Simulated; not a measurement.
# Cu2GeZnS4, r2SCAN +U: a self-consistent calculation at fixed positions

Program: an electronic-structure code (development build), plane waves with its own PAW datasets. The cell is a known structure type with other elements put in, at an estimated volume. It was generated, and needn't be a real material.

## Input

Lengths are in Å, energies in eV and positions fractional. Keys for the starting density, mixing and convergence are left out.

```yaml
crystal:
  lattice:
    - [0.0, 5.38164173, 0.0]
    - [5.38164173, 0.0, 0.0]
    - [2.69082137, 2.69082137, -5.29762441]
  atoms:
    - { symbol: Cu, position: [0.25, 0.75, 0.5] }
    - { symbol: Cu, position: [0.75, 0.25, 0.5] }
    - { symbol: Ge, position: [0.5, 0.5, 0.0] }
    - { symbol: Zn, position: [0.0, 0.0, 0.0] }
    - { symbol: S, position: [0.3794, 0.3794, 0.7526] }
    - { symbol: S, position: [0.6206, 0.132, 0.2474] }
    - { symbol: S, position: [0.868, 0.868, 0.7526] }
    - { symbol: S, position: [0.132, 0.6206, 0.2474] }
kpoints:
  mp_grid: { grid: [4, 4, 4], shift: [0.0, 0.0, 0.5] }
magnetization:
  spin_polarized: true
scf:
  occupations: { method: fermi_dirac }
hamiltonian:
  pseudopotentials: { kind: paw }
  xc: r2scan
  hubbard:
    projectors: all-electron-ortho-atomic
    sites: [{ species: Cu, l: d, u_eff: 5.97 }]
basis:
  ecutwfc: 500
```

## Result

- Free energy: -24517.8554 eV per cell, -3064.7319 eV per atom (its zero depends on the PAW datasets)
- Energy extrapolated to zero smearing: -24517.8554 eV per cell
- Valence electrons: 88
- k-points at the start of the run: 11
- Spin: collinear, with every site's spin moment under 0.01 μB

Electrons near each atom are the smooth valence density's integral over a sphere (radii in Å: Cu 1.40, Ge 1.40, Zn 1.40, S 1.32). The spheres may overlap, only waves up to 11 Å⁻¹ are summed, and the values aren't ionic charges.

| Atom | Electrons |
|---|---|
| Cu 1 | 18.77 |
| Cu 2 | 18.77 |
| Ge 3 | 13.20 |
| Zn 4 | 11.43 |
| S 5 | 5.45 |
| S 6 | 5.45 |
| S 7 | 5.45 |
| S 8 | 5.45 |

Long-wave Fourier components of the smooth valence density, as its integral over the cell times exp(-iG·r), in electrons:

| h k l | d, Å | Re | Im |
|---|---|---|---|
| 0 0 1 | 5.298 | -11.8 | 0.00 |
| 0 1 0 | 4.798 | -1.95 | 0.00 |
| 0 1 1 | 4.798 | -1.95 | 0.00 |
| 1 0 0 | 4.798 | -1.95 | 0.00 |
| 1 0 1 | 4.798 | -1.95 | 0.00 |
| 1 1 1 | 3.805 | -12.0 | 0.00 |
| 1 -1 0 | 3.805 | -12.0 | 0.00 |
| 1 1 0 | 3.091 | 47.9 | 11.0 |
| 1 1 2 | 3.091 | 47.9 | -11.0 |
| 1 -1 1 | 3.091 | 47.9 | 11.0 |
| 1 -1 -1 | 3.091 | 47.9 | -11.0 |
| 0 1 2 | 2.953 | -0.79 | 0.00 |
| 0 1 -1 | 2.953 | -0.79 | 0.00 |
| 1 0 2 | 2.953 | -0.79 | 0.00 |

This state isn't known to be the ground state.
